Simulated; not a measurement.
# DyBr3Cs, LDA: a self-consistent calculation at fixed positions

Program: an electronic-structure code (development build), plane waves with its own PAW datasets. The cell is a known structure type with other elements put in, at an estimated volume. It was generated, and needn't be a real material.

## Input

Lengths are in Å, energies in eV and positions fractional. Keys for the starting density, mixing and convergence are left out.

```yaml
crystal:
  lattice:
    - [5.87170542, 0.0, 0.0]
    - [0.0, 5.87170542, 0.0]
    - [0.0, 0.0, 5.87170542]
  atoms:
    - { symbol: Dy, position: [0.0, 0.0, 0.0], spin: 4.0 }
    - { symbol: Br, position: [0.5, 0.0, 0.0] }
    - { symbol: Br, position: [0.0, 0.5, 0.0] }
    - { symbol: Br, position: [0.0, 0.0, 0.5] }
    - { symbol: Cs, position: [0.5, 0.5, 0.5] }
kpoints:
  mp_grid: { grid: [3, 3, 3], shift: [0.0, 0.0, 0.0] }
magnetization:
  spin_polarized: true
scf:
  occupations: { method: fermi_dirac }
hamiltonian:
  pseudopotentials: { kind: paw }
  xc: lda
basis:
  ecutwfc: 420
```

## Result

- Free energy: -23985.6441 eV per cell, -4797.1288 eV per atom (its zero depends on the PAW datasets)
- Energy extrapolated to zero smearing: -23985.4446 eV per cell
- Valence electrons: 50
- k-points at the start of the run: 4
- Spin: collinear
- Total spin moment of the cell: about 4.3 μB

Electrons near each atom are the smooth valence density's integral over a sphere (radii in Å: Dy 1.40, Br 1.40, Cs 1.40). The spheres may overlap, only waves up to 11 Å⁻¹ are summed, and the values aren't ionic charges. The spin moments are the program's own, from other spheres that don't overlap.

| Atom | Electrons | Spin moment, μB |
|---|---|---|
| Dy 1 | 17.84 | 4.25 |
| Br 2 | 6.08 | -0.01 |
| Br 3 | 6.08 | -0.01 |
| Br 4 | 6.08 | -0.01 |
| Cs 5 | 6.64 | 0.00 |

Long-wave Fourier components of the smooth valence density, as its integral over the cell times exp(-iG·r), in electrons:

| h k l | d, Å | Re | Im |
|---|---|---|---|
| 0 0 1 | 5.872 | 16.4 | 0.00 |
| 0 1 0 | 5.872 | 16.4 | 0.00 |
| 1 0 0 | 5.872 | 16.4 | 0.00 |
| 0 1 1 | 4.152 | 15.5 | 0.00 |
| 0 1 -1 | 4.152 | 15.5 | 0.00 |
| 1 0 1 | 4.152 | 15.5 | 0.00 |
| 1 0 -1 | 4.152 | 15.5 | 0.00 |
| 1 1 0 | 4.152 | 15.5 | 0.00 |
| 1 -1 0 | 4.152 | 15.5 | 0.00 |
| 1 1 1 | 3.390 | -0.54 | 0.00 |
| 1 1 -1 | 3.390 | -0.54 | 0.00 |
| 1 -1 1 | 3.390 | -0.54 | 0.00 |
| 1 -1 -1 | 3.390 | -0.54 | 0.00 |
| 0 0 2 | 2.936 | 23.7 | 0.00 |

This state isn't known to be the ground state. An open f shell has many self-consistent states, and a run often ends in a higher one.
